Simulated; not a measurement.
# AlGa, PBE0: a self-consistent calculation at fixed positions

Program: an electronic-structure code (development build), plane waves with its own PAW datasets. The cell is a known structure type with other elements put in, then strained and with its atoms displaced. It was generated, and needn't be a real material.

## Input

Lengths are in Å, energies in eV and positions fractional. Keys for the starting density, mixing and convergence are left out.

```yaml
crystal:
  lattice:
    - [0.040411, 2.690177, 2.801055]
    - [2.662553, 0.096778, 2.744688]
    - [2.750761, 2.722018, 0.00857]
  atoms:
    - { symbol: Al, position: [0.989978, 0.985669, 0.009519] }
    - { symbol: Ga, position: [0.273299, 0.264588, 0.222401] }
kpoints:
  mp_grid: { grid: [4, 4, 3], shift: [0, 0, 0] }
magnetization:
  spin_polarized: false
scf:
  occupations: { method: fermi_dirac }
hamiltonian:
  pseudopotentials: { kind: paw }
  xc: pbe0
basis:
  ecutwfc: 420
```

## Result

The hybrid ran on the mesh above. Its free energy and density were then corrected to a 6×6×6 mesh, by adding the change that a PBE run showed between the two meshes.

- Free energy: -4319.5323 eV per cell, -2159.7661 eV per atom (its zero depends on the PAW datasets)
- Valence electrons: 16
- k-points at the start of the run: 26
- Spin: not polarised

Electrons near each atom are the smooth valence density's integral over a sphere (radii in Å: Al 1.40, Ga 1.40). The spheres may overlap, only waves up to 11 Å⁻¹ are summed, and the values aren't ionic charges.

| Atom | Electrons |
|---|---|
| Al 1 | 2.42 |
| Ga 2 | 12.41 |

Long-wave Fourier components of the smooth valence density, as its integral over the cell times exp(-iG·r), in electrons:

| h k l | d, Å | Re | Im |
|---|---|---|---|
| 1 1 1 | 3.178 | 1.22 | 9.43 |
| 0 0 1 | 3.165 | 2.23 | -9.26 |
| 1 0 0 | 3.111 | -0.83 | -9.09 |
| 0 1 0 | 3.027 | -0.38 | -9.01 |
| 1 1 0 | 2.768 | -8.10 | 2.14 |
| 0 1 1 | 2.684 | -8.22 | -0.68 |
| 1 0 1 | 2.655 | -8.20 | -0.24 |
| 1 0 -1 | 1.945 | 6.28 | -2.14 |
| 2 1 1 | 1.940 | 6.45 | -1.43 |
| 1 1 2 | 1.935 | 6.67 | 0.73 |
| 1 2 1 | 1.909 | 6.44 | -1.07 |
| 0 1 -1 | 1.893 | 6.26 | -1.76 |
| 1 -1 0 | 1.843 | 6.27 | -0.34 |
| 2 1 0 | 1.670 | 2.06 | 5.44 |

This state isn't known to be the ground state.
